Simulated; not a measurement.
# B2Cl6S, HSE06: a self-consistent calculation at fixed positions

Program: an electronic-structure code (development build), plane waves with its own PAW datasets. The cell is a crystal's, with a point defect. It was generated, and needn't be a real material.

## Input

Lengths are in Å, energies in eV and positions fractional. Keys for the starting density, mixing and convergence are left out.

```yaml
crystal:
  lattice:
    - [6.509404, -0.043757, 0.075771]
    - [-3.292597, 5.517534, -0.116543]
    - [0.081484, -0.097675, 6.798961]
  atoms:
    - { symbol: B, position: [0.320347, 0.671855, 0.243038] }
    - { symbol: B, position: [0.616051, 0.29412, 0.745462] }
    - { symbol: Cl, position: [0.317472, 0.984595, 0.281556] }
    - { symbol: Cl, position: [0.340651, 0.335394, 0.747808] }
    - { symbol: Cl, position: [0.989716, 0.324426, 0.253515] }
    - { symbol: Cl, position: [0.643593, 0.979706, 0.775341] }
    - { symbol: Cl, position: [0.666348, 0.683787, 0.267646] }
    - { symbol: Cl, position: [0.017841, 0.681374, 0.739251] }
    - { symbol: S, position: [0.912139, 0.915292, 0.959598] }
kpoints:
  mp_grid: { grid: [2, 2, 2], shift: [0, 0, 0] }
magnetization:
  spin_polarized: false
scf:
  occupations: { method: fermi_dirac }
hamiltonian:
  pseudopotentials: { kind: paw }
  xc: hse06
basis:
  ecutwfc: 420
```

## Result

The hybrid ran on the mesh above. Its free energy and density were then corrected to a 3×4×3 mesh, by adding the change that a PBE run showed between the two meshes.

- Free energy: -7690.6377 eV per cell, -854.5153 eV per atom (its zero depends on the PAW datasets)
- Valence electrons: 54
- k-points at the start of the run: 8
- Spin: not polarised

Electrons near each atom are the smooth valence density's integral over a sphere (radii in Å: B 1.15, Cl 1.28, S 1.32). The spheres may overlap, only waves up to 11 Å⁻¹ are summed, and the values aren't ionic charges.

| Atom | Electrons |
|---|---|
| B 1 | 2.09 |
| B 2 | 2.17 |
| Cl 3 | 6.11 |
| Cl 4 | 6.17 |
| Cl 5 | 6.07 |
| Cl 6 | 6.12 |
| Cl 7 | 6.07 |
| Cl 8 | 6.04 |
| S 9 | 4.99 |

Long-wave Fourier components of the smooth valence density, as its integral over the cell times exp(-iG·r), in electrons:

| h k l | d, Å | Re | Im |
|---|---|---|---|
| 0 0 1 | 6.795 | 3.34 | 1.39 |
| 1 -1 0 | 5.632 | 2.30 | 0.24 |
| 1 0 0 | 5.567 | 1.03 | 1.11 |
| 0 1 0 | 5.494 | 3.55 | 3.80 |
| 1 -1 1 | 4.412 | 7.36 | 3.00 |
| 0 1 -1 | 4.333 | 1.03 | 0.47 |
| 1 0 1 | 4.318 | 0.88 | 1.94 |
| 1 0 -1 | 4.295 | 5.28 | 3.97 |
| 1 -1 -1 | 4.264 | -0.17 | 0.60 |
| 0 1 1 | 4.214 | 5.77 | 2.22 |
| 0 0 2 | 3.398 | -23.4 | 4.53 |
| 2 -1 0 | 3.254 | -7.91 | 1.81 |
| 1 -2 0 | 3.210 | -6.22 | -1.49 |
| 1 1 0 | 3.174 | -6.96 | 2.41 |

This state isn't known to be the ground state.
